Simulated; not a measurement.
# Mn2Fe4F8, a composed functional: a self-consistent calculation at fixed positions

Program: an electronic-structure code (development build), plane waves with its own PAW datasets. The cell is a known structure type with other elements put in, at an estimated volume. It was generated, and needn't be a real material.

## Input

Lengths are in Å, energies in eV and positions fractional. Keys for the starting density, mixing and convergence are left out.

```yaml
crystal:
  lattice:
    - [0.0, 4.48881038, 4.48881038]
    - [4.48881038, 0.0, 4.48881038]
    - [4.48881038, 4.48881038, 0.0]
  atoms:
    - { symbol: Mn, position: [0.0, 0.0, 0.0] }
    - { symbol: Mn, position: [0.25, 0.25, 0.25] }
    - { symbol: Fe, position: [0.625, 0.625, 0.625] }
    - { symbol: Fe, position: [0.125, 0.625, 0.625] }
    - { symbol: Fe, position: [0.625, 0.625, 0.125] }
    - { symbol: Fe, position: [0.625, 0.125, 0.625] }
    - { symbol: F, position: [0.375, 0.375, 0.375] }
    - { symbol: F, position: [0.375, 0.875, 0.875] }
    - { symbol: F, position: [0.375, 0.375, 0.875] }
    - { symbol: F, position: [0.875, 0.375, 0.875] }
    - { symbol: F, position: [0.875, 0.375, 0.375] }
    - { symbol: F, position: [0.875, 0.875, 0.875] }
    - { symbol: F, position: [0.375, 0.875, 0.375] }
    - { symbol: F, position: [0.875, 0.875, 0.375] }
kpoints:
  mp_grid: { grid: [4, 4, 4], shift: [0.0, 0.0, 0.0] }
magnetization:
  spin_polarized: false
scf:
  occupations: { method: fermi_dirac }
  lower_state_search: "off"
hamiltonian:
  pseudopotentials: { kind: paw }
  xc: { exchange: { rpw86: 0.89, rpbe: 0.11 }, correlation: lyp }
total_charge: 2
basis:
  ecutwfc: 420
```

## Result

- Free energy: -32391.4516 eV per cell, -2313.6751 eV per atom (its zero depends on the PAW datasets)
- Energy extrapolated to zero smearing: -32390.9022 eV per cell
- Valence electrons: 148
- k-points at the start of the run: 8
- Spin: not polarised

Electrons near each atom are the smooth valence density's integral over a sphere (radii in Å: Mn 1.40, Fe 1.40, F 0.96). The spheres may overlap, only waves up to 11 Å⁻¹ are summed, and the values aren't ionic charges.

| Atom | Electrons |
|---|---|
| Mn 1 | 14.55 |
| Mn 2 | 14.55 |
| Fe 3 | 15.00 |
| Fe 4 | 15.00 |
| Fe 5 | 15.00 |
| Fe 6 | 15.00 |
| F 7 | 6.67 |
| F 8 | 6.67 |
| F 9 | 6.67 |
| F 10 | 6.67 |
| F 11 | 6.67 |
| F 12 | 6.67 |
| F 13 | 6.67 |
| F 14 | 6.67 |

Long-wave Fourier components of the smooth valence density, as its integral over the cell times exp(-iG·r), in electrons:

| h k l | d, Å | Re | Im |
|---|---|---|---|
| 0 0 1 | 5.183 | -6.88 | 6.88 |
| 0 1 0 | 5.183 | -6.88 | 6.88 |
| 1 0 0 | 5.183 | -6.88 | 6.88 |
| 1 1 1 | 5.183 | -6.88 | -6.88 |
| 0 1 -1 | 3.174 | 21.3 | 0.00 |
| 1 0 -1 | 3.174 | 21.3 | 0.00 |
| 1 1 2 | 3.174 | 21.3 | 0.00 |
| 1 2 1 | 3.174 | 21.3 | 0.00 |
| 1 -1 0 | 3.174 | 21.3 | 0.00 |
| 2 1 1 | 3.174 | 21.3 | 0.00 |
| 0 1 2 | 2.707 | 24.9 | 24.9 |
| 0 2 1 | 2.707 | 24.9 | 24.9 |
| 1 0 2 | 2.707 | 24.9 | 24.9 |
| 1 1 -1 | 2.707 | 24.9 | -24.9 |

This state isn't known to be the ground state.
